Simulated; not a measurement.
# Fe4Sb4S4, r2SCAN: a self-consistent calculation at fixed positions

Program: an electronic-structure code (development build), plane waves with its own PAW datasets. The cell matches entry 9000017 of the Crystallography Open Database, at 0.998 times its volume per atom.

## Input

Lengths are in Å, energies in eV and positions fractional. Keys for the starting density, mixing and convergence are left out.

```yaml
crystal:
  lattice:
    - [6.014933, 0.0, 0.0]
    - [0.0, 5.925009, 0.0]
    - [2.265881, 0.0, 5.571826]
  atoms:
    - { symbol: Fe, position: [0.7, 0.015, 0.3] }
    - { symbol: Fe, position: [0.3, 0.515, 0.2] }
    - { symbol: Fe, position: [0.3, 0.985, 0.7] }
    - { symbol: Fe, position: [0.7, 0.485, 0.8] }
    - { symbol: Sb, position: [0.149, 0.131, 0.132] }
    - { symbol: Sb, position: [0.851, 0.631, 0.368] }
    - { symbol: Sb, position: [0.851, 0.869, 0.868] }
    - { symbol: Sb, position: [0.149, 0.369, 0.632] }
    - { symbol: S, position: [0.644, 0.145, 0.667] }
    - { symbol: S, position: [0.356, 0.645, 0.833] }
    - { symbol: S, position: [0.356, 0.855, 0.333] }
    - { symbol: S, position: [0.644, 0.355, 0.167] }
kpoints:
  mp_grid: { grid: [3, 3, 3], shift: [0.5, 0.5, 0.5] }
magnetization:
  spin_polarized: false
scf:
  occupations: { method: fermi_dirac, width: 0.0382 }
  lower_state_search: "off"
hamiltonian:
  pseudopotentials: { kind: paw }
  xc: r2scan
basis:
  ecutwfc: 500
```

## Result

- Free energy: -47566.3125 eV per cell, -3963.8594 eV per atom (its zero depends on the PAW datasets)
- Energy extrapolated to zero smearing: -47566.3125 eV per cell
- Valence electrons: 148
- k-points at the start of the run: 10
- Spin: not polarised

Electrons near each atom are the smooth valence density's integral over a sphere (radii in Å: Fe 1.40, Sb 1.40, S 1.32). The spheres may overlap, only waves up to 11 Å⁻¹ are summed, and the values aren't ionic charges.

| Atom | Electrons |
|---|---|
| Fe 1 | 16.38 |
| Fe 2 | 16.38 |
| Fe 3 | 16.38 |
| Fe 4 | 16.38 |
| Sb 5 | 13.22 |
| Sb 6 | 13.22 |
| Sb 7 | 13.22 |
| Sb 8 | 13.22 |
| S 9 | 5.58 |
| S 10 | 5.58 |
| S 11 | 5.58 |
| S 12 | 5.58 |

Long-wave Fourier components of the smooth valence density, as its integral over the cell times exp(-iG·r), in electrons:

| h k l | d, Å | Re | Im |
|---|---|---|---|
| 1 0 0 | 5.572 | 0.30 | 0.00 |
| 0 1 1 | 4.059 | -0.80 | 0.00 |
| 0 1 -1 | 4.059 | -0.80 | 0.00 |
| 1 1 0 | 4.059 | -11.7 | 0.00 |
| 1 -1 0 | 4.059 | 11.7 | 0.00 |
| 1 1 1 | 3.817 | 42.7 | 0.00 |
| 1 -1 1 | 3.817 | 42.7 | 0.00 |
| 1 0 2 | 2.981 | -34.1 | 0.00 |
| 0 2 0 | 2.962 | 39.8 | 0.00 |
| 1 1 -1 | 2.921 | -7.27 | 0.00 |
| 1 -1 -1 | 2.921 | -7.27 | 0.00 |
| 0 0 2 | 2.786 | -43.3 | 0.00 |
| 2 0 0 | 2.786 | -47.8 | 0.00 |
| 1 1 2 | 2.663 | -15.0 | 0.00 |

This state isn't known to be the ground state.
